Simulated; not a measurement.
# NiSbDy, PBE with spin-orbit coupling: a self-consistent calculation at fixed positions

Program: an electronic-structure code (development build), plane waves with its own PAW datasets. The cell is strained, with displaced atoms. It was generated, and needn't be a real material.

## Input

Lengths are in Å, energies in eV and positions fractional. Keys for the starting density, mixing and convergence are left out.

```yaml
crystal:
  lattice:
    - [-0.040467, 3.220399, 3.185733]
    - [2.952393, 0.063926, 3.081341]
    - [3.043464, 3.207078, -0.027145]
  atoms:
    - { symbol: Ni, position: [0.269112, 0.227701, 0.23905], spin: 2, spin_axis: [-0.08279, 0.14185, 0.98642] }
    - { symbol: Sb, position: [0.025607, 0.973447, 0.001273] }
    - { symbol: Dy, position: [0.506084, 0.519797, 0.500218], spin: 5, spin_axis: [-0.08279, 0.14185, 0.98642] }
kpoints:
  mp_grid: { grid: [5, 5, 5], shift: [0.0, 0.5, 0.0] }
magnetization:
  noncollinear: true
  spin_orbit: true
scf:
  occupations: { method: fermi_dirac, width: 0.0452 }
hamiltonian:
  pseudopotentials: { kind: paw_fr }
  xc: pbe
basis:
  ecutwfc: 420
```

## Result

- Free energy: -22946.4179 eV per cell, -7648.8060 eV per atom (its zero depends on the PAW datasets)
- Energy extrapolated to zero smearing: -22946.3883 eV per cell
- Valence electrons: 53
- k-points at the start of the run: 125
- Spin: spinor wavefunctions
- Total spin moment of the cell: about (4.7, -0.3, 1.2) μB

Electrons near each atom are the smooth valence density's integral over a sphere (radii in Å: Ni 1.38, Sb 1.40, Dy 1.40). The spheres may overlap, only waves up to 11 Å⁻¹ are summed, and the values aren't ionic charges. The spin moments are the program's own, under a smooth weight round each atom that overlaps its neighbours', so an atom can show some of a neighbour's spin and they needn't add up to the total.

| Atom | Electrons | Spin moment (x, y, z), μB |
|---|---|---|
| Ni 1 | 17.92 | 0.09, -0.01, 0.02 |
| Sb 2 | 13.35 | 0.00, 0.00, 0.00 |
| Dy 3 | 18.03 | 4.38, -0.27, 1.15 |

Long-wave Fourier components of the smooth valence density, as its integral over the cell times exp(-iG·r), in electrons:

| h k l | d, Å | Re | Im |
|---|---|---|---|
| 1 0 0 | 3.655 | -5.87 | -15.9 |
| 0 0 1 | 3.638 | -2.93 | -14.9 |
| 1 1 1 | 3.590 | -5.07 | 17.0 |
| 0 1 0 | 3.494 | -1.86 | -11.1 |
| 1 0 1 | 3.181 | 8.28 | -1.36 |
| 1 1 0 | 3.144 | 8.11 | -2.34 |
| 0 1 1 | 3.016 | 7.91 | -3.02 |
| 2 1 1 | 2.264 | 27.8 | -3.43 |
| 1 0 -1 | 2.225 | 27.3 | -3.50 |
| 0 1 -1 | 2.209 | 27.2 | 0.78 |
| 1 1 2 | 2.207 | 27.1 | 0.14 |
| 1 -1 0 | 2.170 | 26.2 | -4.14 |
| 1 2 1 | 2.131 | 25.7 | 0.92 |
| 2 1 0 | 1.924 | -1.51 | 10.8 |

A later search on this cell and these settings reached a state 1.5 meV per atom lower, so the state above isn't the ground state. An open f shell has many self-consistent states, and a run often ends in a higher one.
